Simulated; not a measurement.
# SeF4, HSE06: a self-consistent calculation at fixed positions

Program: an electronic-structure code (development build), plane waves with its own PAW datasets. The system is an isolated atom, molecule or cluster in a periodic box.

## Input

Lengths are in Å, energies in eV and positions fractional. Keys for the starting density, mixing and convergence are left out.

```yaml
crystal:
  lattice:
    - [10.157696, 0.0, 0.0]
    - [0.0, 9.960776, 0.0]
    - [0.0, 0.0, 10.340941]
  atoms:
    - { symbol: Se, position: [0.472201973, 0.454842122, 0.533103895] }
    - { symbol: F, position: [0.363109914, 0.370288434, 0.643324533] }
    - { symbol: F, position: [0.462290334, 0.629711566, 0.564085815] }
    - { symbol: F, position: [0.413484323, 0.437033827, 0.356675467] }
    - { symbol: F, position: [0.636890086, 0.402626756, 0.53433814] }
kpoints:
  mp_grid: { grid: [1, 1, 1], shift: [0, 0, 0] }
magnetization:
  spin_polarized: false
scf:
  occupations: { method: fermi_dirac, width: 0.0643 }
hamiltonian:
  pseudopotentials: { kind: paw }
  xc: hse06
basis:
  ecutwfc: 420
```

## Result

- Free energy: -8697.8785 eV per cell, -1739.5757 eV per atom (its zero depends on the PAW datasets)
- Valence electrons: 44
- k-points at the start of the run: 1
- Spin: not polarised

Electrons near each atom are the smooth valence density's integral over a sphere (radii in Å: Se 1.40, F 0.96). The spheres may overlap, only waves up to 11 Å⁻¹ are summed, and the values aren't ionic charges.

| Atom | Electrons |
|---|---|
| Se 1 | 16.02 |
| F 2 | 6.71 |
| F 3 | 6.72 |
| F 4 | 6.65 |
| F 5 | 6.74 |

Long-wave Fourier components of the smooth valence density, as its integral over the cell times exp(-iG·r), in electrons:

| h k l | d, Å | Re | Im |
|---|---|---|---|
| 0 0 1 | 10.341 | -36.3 | 7.20 |
| 1 0 0 | 10.158 | -36.3 | -7.87 |
| 0 1 0 | 9.961 | -35.8 | -10.8 |
| 1 0 1 | 7.247 | 31.7 | -1.02 |
| 1 0 -1 | 7.247 | 29.1 | 9.51 |
| 0 1 1 | 7.174 | 31.3 | 3.36 |
| 0 1 -1 | 7.174 | 28.3 | 12.3 |
| 1 1 0 | 7.112 | 28.2 | 13.2 |
| 1 -1 0 | 7.112 | 31.6 | -1.05 |
| 1 1 1 | 5.860 | -25.7 | -6.01 |
| 1 1 -1 | 5.860 | -24.9 | -10.8 |
| 1 -1 1 | 5.860 | -25.1 | 5.99 |
| 1 -1 -1 | 5.860 | -25.1 | -2.43 |
| 0 0 2 | 5.170 | 19.4 | -12.7 |

This state isn't known to be the ground state.
